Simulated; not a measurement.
# Fe4C4O12, PBE +U: a self-consistent calculation at fixed positions

Program: an electronic-structure code (development build), plane waves with its own PAW datasets. The cell matches entry 9014186 of the Crystallography Open Database, at 0.981 times its volume per atom.

## Input

Lengths are in Å, energies in eV and positions fractional. Keys for the starting density, mixing and convergence are left out.

```yaml
crystal:
  lattice:
    - [2.22804206, -1.28636269, 8.73664723]
    - [-2.22804206, 1.28636269, 4.36832361]
    - [2.22804206, 3.85908808, 0.0]
  atoms:
    - { symbol: Fe, position: [0.0, 0.0, 0.0], spin: 4.0 }
    - { symbol: Fe, position: [0.5, 0.0, 0.5], spin: 4.0 }
    - { symbol: Fe, position: [0.0, 0.5, 0.5], spin: -4.0 }
    - { symbol: Fe, position: [0.5, 0.5, 0.0], spin: -4.0 }
    - { symbol: C, position: [0.25, 0.25, 0.0] }
    - { symbol: C, position: [0.75, 0.25, 0.5] }
    - { symbol: C, position: [0.25, 0.75, 0.5] }
    - { symbol: C, position: [0.75, 0.75, 0.0] }
    - { symbol: O, position: [0.39055, 0.9689, 0.14055] }
    - { symbol: O, position: [0.89055, 0.9689, 0.64055] }
    - { symbol: O, position: [0.10945, 0.5311, 0.14055] }
    - { symbol: O, position: [0.60945, 0.5311, 0.64055] }
    - { symbol: O, position: [0.25, 0.25, 0.7189] }
    - { symbol: O, position: [0.75, 0.25, 0.2189] }
    - { symbol: O, position: [0.10945, 0.0311, 0.35945] }
    - { symbol: O, position: [0.60945, 0.0311, 0.85945] }
    - { symbol: O, position: [0.39055, 0.4689, 0.35945] }
    - { symbol: O, position: [0.89055, 0.4689, 0.85945] }
    - { symbol: O, position: [0.25, 0.75, 0.7811] }
    - { symbol: O, position: [0.75, 0.75, 0.2811] }
kpoints:
  mp_grid: { grid: [3, 5, 4], shift: [0.5, 0.5, 0.0] }
magnetization:
  spin_polarized: true
scf:
  occupations: { method: fermi_dirac }
hamiltonian:
  pseudopotentials: { kind: paw }
  xc: pbe
  hubbard:
    projectors: all-electron-ortho-atomic
    sites: [{ species: Fe, l: d, u_eff: 5.31 }]
basis:
  ecutwfc: 420
```

## Result

- Free energy: -25717.2233 eV per cell, -1285.8612 eV per atom (its zero depends on the PAW datasets)
- Energy extrapolated to zero smearing: -25717.2233 eV per cell
- Valence electrons: 152
- k-points at the start of the run: 31
- Spin: collinear
- Total spin moment of the cell: about 0.0 μB

Electrons near each atom are the smooth valence density's integral over a sphere (radii in Å: Fe 1.40, C 1.06, O 0.95). The spheres may overlap, only waves up to 11 Å⁻¹ are summed, and the values aren't ionic charges. The spin moments are the program's own, from other spheres that don't overlap.

| Atom | Electrons | Spin moment, μB |
|---|---|---|
| Fe 1 | 16.51 | 3.29 |
| Fe 2 | 16.51 | 3.29 |
| Fe 3 | 16.51 | -3.29 |
| Fe 4 | 16.51 | -3.29 |
| C 5 | 6.43 | 0.00 |
| C 6 | 6.43 | 0.00 |
| C 7 | 6.43 | 0.00 |
| C 8 | 6.43 | 0.00 |
| O 9 | 6.16 | 0.00 |
| O 10 | 6.16 | 0.00 |
| O 11 | 6.16 | 0.00 |
| O 12 | 6.16 | 0.00 |
| O 13 | 6.16 | 0.00 |
| O 14 | 6.16 | 0.00 |
| O 15 | 6.16 | 0.00 |
| O 16 | 6.16 | 0.00 |
| O 17 | 6.16 | 0.00 |
| O 18 | 6.16 | 0.00 |
| O 19 | 6.16 | 0.00 |
| O 20 | 6.16 | 0.00 |

Long-wave Fourier components of the smooth valence density, as its integral over the cell times exp(-iG·r), in electrons:

| h k l | d, Å | Re | Im |
|---|---|---|---|
| 1 0 -1 | 3.702 | 0.07 | 0.00 |
| 1 0 1 | 3.702 | -0.07 | 0.00 |
| 1 1 1 | 3.325 | 27.3 | 0.00 |
| 2 0 0 | 3.325 | 27.2 | 0.00 |
| 1 1 -1 | 3.325 | 27.3 | 0.00 |
| 3 1 -1 | 2.498 | 56.7 | 0.00 |
| 3 1 1 | 2.498 | 56.7 | 0.00 |
| 2 2 0 | 2.498 | 56.8 | 0.00 |
| 0 0 2 | 2.228 | 24.2 | 0.00 |
| 1 -1 -1 | 2.228 | 24.0 | 0.00 |
| 1 -1 1 | 2.228 | 24.0 | 0.00 |
| 4 2 0 | 2.184 | -9.59 | 0.00 |
| 3 2 1 | 2.168 | -0.40 | 0.00 |
| 3 2 -1 | 2.168 | 0.40 | 0.00 |

This state isn't known to be the ground state.
